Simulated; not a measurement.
# Pt3Ho, PBE: a self-consistent calculation at fixed positions

Program: an electronic-structure code (development build), plane waves with its own PAW datasets. The cell is a known structure type with other elements put in, at an estimated volume. It was generated, and needn't be a real material.

## Input

Lengths are in Å, energies in eV and positions fractional. Keys for the starting density, mixing and convergence are left out.

```yaml
crystal:
  lattice:
    - [4.057085, 0.0, 0.0]
    - [0.0, 4.057085, 0.0]
    - [0.0, 0.0, 4.057085]
  atoms:
    - { symbol: Pt, position: [0.0, 0.5, 0.5] }
    - { symbol: Pt, position: [0.5, 0.0, 0.5] }
    - { symbol: Pt, position: [0.5, 0.5, 0.0] }
    - { symbol: Ho, position: [0.0, 0.0, 0.0] }
kpoints:
  mp_grid: { grid: [5, 5, 5], shift: [0.5, 0.5, 0.5] }
magnetization:
  spin_polarized: false
scf:
  occupations: { method: fermi_dirac }
  lower_state_search: "off"
hamiltonian:
  pseudopotentials: { kind: paw }
  xc: pbe
basis:
  ecutwfc: 420
```

## Result

- Free energy: -48889.1086 eV per cell, -12222.2772 eV per atom (its zero depends on the PAW datasets)
- Energy extrapolated to zero smearing: -48888.7085 eV per cell
- Valence electrons: 75
- k-points at the start of the run: 10
- Spin: not polarised

Electrons near each atom are the smooth valence density's integral over a sphere (radii in Å: Pt 1.40, Ho 1.40). The spheres may overlap, only waves up to 11 Å⁻¹ are summed, and the values aren't ionic charges.

| Atom | Electrons |
|---|---|
| Pt 1 | 17.03 |
| Pt 2 | 17.03 |
| Pt 3 | 17.03 |
| Ho 4 | 19.26 |

Long-wave Fourier components of the smooth valence density, as its integral over the cell times exp(-iG·r), in electrons:

| h k l | d, Å | Re | Im |
|---|---|---|---|
| 0 0 1 | 4.057 | 2.62 | 0.00 |
| 0 1 0 | 4.057 | 2.62 | 0.00 |
| 1 0 0 | 4.057 | 2.62 | 0.00 |
| 0 1 1 | 2.869 | 2.73 | 0.00 |
| 0 1 -1 | 2.869 | 2.73 | 0.00 |
| 1 0 1 | 2.869 | 2.73 | 0.00 |
| 1 0 -1 | 2.869 | 2.73 | 0.00 |
| 1 1 0 | 2.869 | 2.73 | 0.00 |
| 1 -1 0 | 2.869 | 2.73 | 0.00 |
| 1 1 1 | 2.342 | 35.5 | 0.00 |
| 1 1 -1 | 2.342 | 35.5 | 0.00 |
| 1 -1 1 | 2.342 | 35.5 | 0.00 |
| 1 -1 -1 | 2.342 | 35.5 | 0.00 |
| 0 0 2 | 2.029 | 29.0 | 0.00 |

This state isn't known to be the ground state.
